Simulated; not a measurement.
# O8Li2Fe2P2, a composed functional: a self-consistent calculation at fixed positions

Program: an electronic-structure code (development build), plane waves with its own PAW datasets. The cell matches entry 7222395 of the Crystallography Open Database, at 1.021 times its volume per atom.

## Input

Lengths are in Å, energies in eV and positions fractional. Keys for the starting density, mixing and convergence are left out.

```yaml
crystal:
  lattice:
    - [2.780687, 4.156932, 0.0]
    - [2.780687, -4.156932, 0.0]
    - [0.0, 0.0, -6.201087]
  atoms:
    - { symbol: O, position: [0.695, 0.761, 0.75] }
    - { symbol: O, position: [0.305, 0.239, 0.25] }
    - { symbol: O, position: [0.761, 0.695, 0.25] }
    - { symbol: O, position: [0.239, 0.305, 0.75] }
    - { symbol: Li, position: [0.676, 0.324, 0.75] }
    - { symbol: Li, position: [0.324, 0.676, 0.25] }
    - { symbol: Fe, position: [0.0, 0.0, 0.0] }
    - { symbol: Fe, position: [0.0, 0.0, 0.5] }
    - { symbol: P, position: [0.3504, 0.6496, 0.75] }
    - { symbol: P, position: [0.6496, 0.3504, 0.25] }
    - { symbol: O, position: [0.247, 0.753, 0.957] }
    - { symbol: O, position: [0.753, 0.247, 0.457] }
    - { symbol: O, position: [0.753, 0.247, 0.043] }
    - { symbol: O, position: [0.247, 0.753, 0.543] }
kpoints:
  mp_grid: { grid: [4, 4, 3], shift: [0.0, 0.0, 0.5] }
magnetization:
  spin_polarized: false
scf:
  occupations: { method: fermi_dirac, width: 0.0162 }
  lower_state_search: "off"
hamiltonian:
  pseudopotentials: { kind: paw }
  xc:
    exchange: { pbe: { weight: 1.0, kappa: 0.453, mu: 0.2407 } }
    correlation: lda
basis:
  ecutwfc: 420
```

## Result

- Free energy: -15570.1135 eV per cell, -1112.1510 eV per atom (its zero depends on the PAW datasets)
- Energy extrapolated to zero smearing: -15570.1135 eV per cell
- Valence electrons: 96
- k-points at the start of the run: 14
- Spin: not polarised

Electrons near each atom are the smooth valence density's integral over a sphere (radii in Å: O 0.95, Li 1.40, Fe 1.40, P 1.39). The spheres may overlap, only waves up to 11 Å⁻¹ are summed, and the values aren't ionic charges.

| Atom | Electrons |
|---|---|
| O 1 | 5.85 |
| O 2 | 5.85 |
| O 3 | 5.85 |
| O 4 | 5.85 |
| Li 5 | 3.34 |
| Li 6 | 3.34 |
| Fe 7 | 15.46 |
| Fe 8 | 15.46 |
| P 9 | 9.13 |
| P 10 | 9.13 |
| O 11 | 5.91 |
| O 12 | 5.91 |
| O 13 | 5.91 |
| O 14 | 5.91 |

Long-wave Fourier components of the smooth valence density, as its integral over the cell times exp(-iG·r), in electrons:

| h k l | d, Å | Re | Im |
|---|---|---|---|
| 0 1 0 | 4.622 | 19.1 | 0.00 |
| 1 0 0 | 4.622 | 19.1 | 0.00 |
| 1 -1 0 | 4.157 | 20.1 | 0.00 |
| 0 1 1 | 3.706 | -5.83 | 0.00 |
| 0 1 -1 | 3.706 | 5.83 | 0.00 |
| 1 0 1 | 3.706 | 5.83 | 0.00 |
| 1 0 -1 | 3.706 | -5.83 | 0.00 |
| 1 -1 1 | 3.453 | -8.11 | 0.00 |
| 1 -1 -1 | 3.453 | 8.11 | 0.00 |
| 0 0 2 | 3.100 | 13.8 | 0.00 |
| 1 1 0 | 2.781 | 28.5 | 0.00 |
| 0 1 2 | 2.575 | 26.1 | 0.00 |
| 0 1 -2 | 2.575 | 26.1 | 0.00 |
| 1 0 2 | 2.575 | 26.1 | 0.00 |

This state isn't known to be the ground state.
